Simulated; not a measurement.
# NaH, r2SCAN: a self-consistent calculation at fixed positions

Program: an electronic-structure code (development build), plane waves with its own PAW datasets. The cell matches entry 9008680 of the Crystallography Open Database, at 0.997 times its volume per atom.

## Input

Lengths are in Å, energies in eV and positions fractional. Keys for the starting density, mixing and convergence are left out.

```yaml
crystal:
  lattice:
    - [0.0, 2.437776, 2.437776]
    - [2.437776, 0.0, 2.437776]
    - [2.437776, 2.437776, 0.0]
  atoms:
    - { symbol: Na, position: [0.0, 0.0, 0.0] }
    - { symbol: H, position: [0.5, 0.5, 0.5] }
kpoints:
  mp_grid: { grid: [6, 6, 6], shift: [0.0, 0.0, 0.0] }
magnetization:
  spin_polarized: false
scf:
  occupations: { method: fermi_dirac }
  lower_state_search: "off"
hamiltonian:
  pseudopotentials: { kind: paw }
  xc: r2scan
basis:
  ecutwfc: 500
```

## Result

- Free energy: -1505.1313 eV per cell, -752.5656 eV per atom (its zero depends on the PAW datasets)
- Energy extrapolated to zero smearing: -1505.1313 eV per cell
- Valence electrons: 10
- k-points at the start of the run: 16
- Spin: not polarised

Electrons near each atom are the smooth valence density's integral over a sphere (radii in Å: Na 1.40, H 0.66). The spheres may overlap, only waves up to 11 Å⁻¹ are summed, and the values aren't ionic charges.

| Atom | Electrons |
|---|---|
| Na 1 | 8.26 |
| H 2 | 0.63 |

Long-wave Fourier components of the smooth valence density, as its integral over the cell times exp(-iG·r), in electrons:

| h k l | d, Å | Re | Im |
|---|---|---|---|
| 0 0 1 | 2.815 | 5.71 | 0.00 |
| 0 1 0 | 2.815 | 5.71 | 0.00 |
| 1 0 0 | 2.815 | 5.71 | 0.00 |
| 1 1 1 | 2.815 | 5.71 | 0.00 |
| 0 1 1 | 2.438 | 6.73 | 0.00 |
| 1 0 1 | 2.438 | 6.73 | 0.00 |
| 1 1 0 | 2.438 | 6.73 | 0.00 |
| 0 1 -1 | 1.724 | 5.03 | 0.00 |
| 1 0 -1 | 1.724 | 5.03 | 0.00 |
| 1 1 2 | 1.724 | 5.03 | 0.00 |
| 1 2 1 | 1.724 | 5.03 | 0.00 |
| 1 -1 0 | 1.724 | 5.03 | 0.00 |
| 2 1 1 | 1.724 | 5.03 | 0.00 |
| 0 1 2 | 1.470 | 3.68 | 0.00 |

This state isn't known to be the ground state.
